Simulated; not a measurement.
# Ca2Cl2F, PBE: a self-consistent calculation at fixed positions

Program: an electronic-structure code (development build), plane waves with its own PAW datasets. The cell is a crystal's, with a point defect. It was generated, and needn't be a real material.

## Input

Lengths are in Å, energies in eV and positions fractional. Keys for the starting density, mixing and convergence are left out.

```yaml
crystal:
  lattice:
    - [4.013319, 0.014557, -0.01883]
    - [0.014557, 3.994064, -0.002284]
    - [-0.032969, -0.003999, 6.964324]
  atoms:
    - { symbol: Ca, position: [0.216033, 0.250966, 0.196591] }
    - { symbol: Ca, position: [0.746263, 0.789755, 0.830617] }
    - { symbol: Cl, position: [0.200436, 0.229248, 0.645741] }
    - { symbol: Cl, position: [0.712834, 0.743886, 0.343204] }
    - { symbol: F, position: [0.766805, 0.269371, 0.007558] }
kpoints:
  mp_grid: { grid: [5, 5, 3], shift: [0.5, 0.0, 0.0] }
magnetization:
  spin_polarized: false
scf:
  occupations: { method: fermi_dirac }
  lower_state_search: "off"
hamiltonian:
  pseudopotentials: { kind: paw }
  xc: pbe
basis:
  ecutwfc: 420
```

## Result

- Free energy: -6610.4937 eV per cell, -1322.0987 eV per atom (its zero depends on the PAW datasets)
- Energy extrapolated to zero smearing: -6610.4436 eV per cell
- Valence electrons: 41
- k-points at the start of the run: 38
- Spin: not polarised

Electrons near each atom are the smooth valence density's integral over a sphere (radii in Å: Ca 1.40, Cl 1.28, F 0.96). The spheres may overlap, only waves up to 11 Å⁻¹ are summed, and the values aren't ionic charges.

| Atom | Electrons |
|---|---|
| Ca 1 | 8.40 |
| Ca 2 | 8.39 |
| Cl 3 | 6.22 |
| Cl 4 | 6.22 |
| F 5 | 6.73 |

Long-wave Fourier components of the smooth valence density, as its integral over the cell times exp(-iG·r), in electrons:

| h k l | d, Å | Re | Im |
|---|---|---|---|
| 0 0 1 | 6.964 | 6.53 | -1.17 |
| 1 0 0 | 4.013 | 2.34 | 6.27 |
| 0 1 0 | 3.994 | 1.37 | -6.20 |
| 1 0 -1 | 3.491 | 5.00 | 6.51 |
| 0 0 2 | 3.482 | -5.03 | 0.66 |
| 0 1 -1 | 3.466 | 4.33 | -6.67 |
| 1 0 1 | 3.463 | -3.49 | 7.43 |
| 0 1 1 | 3.463 | -4.75 | -2.63 |
| 1 1 0 | 2.841 | -11.2 | -3.39 |
| 1 -1 0 | 2.821 | 11.2 | 3.72 |
| 1 0 -2 | 2.642 | 11.9 | 8.12 |
| 1 1 -1 | 2.638 | 5.80 | -0.19 |
| 0 1 -2 | 2.626 | 11.7 | -4.69 |
| 1 1 1 | 2.624 | 2.40 | 0.58 |

This state isn't known to be the ground state.
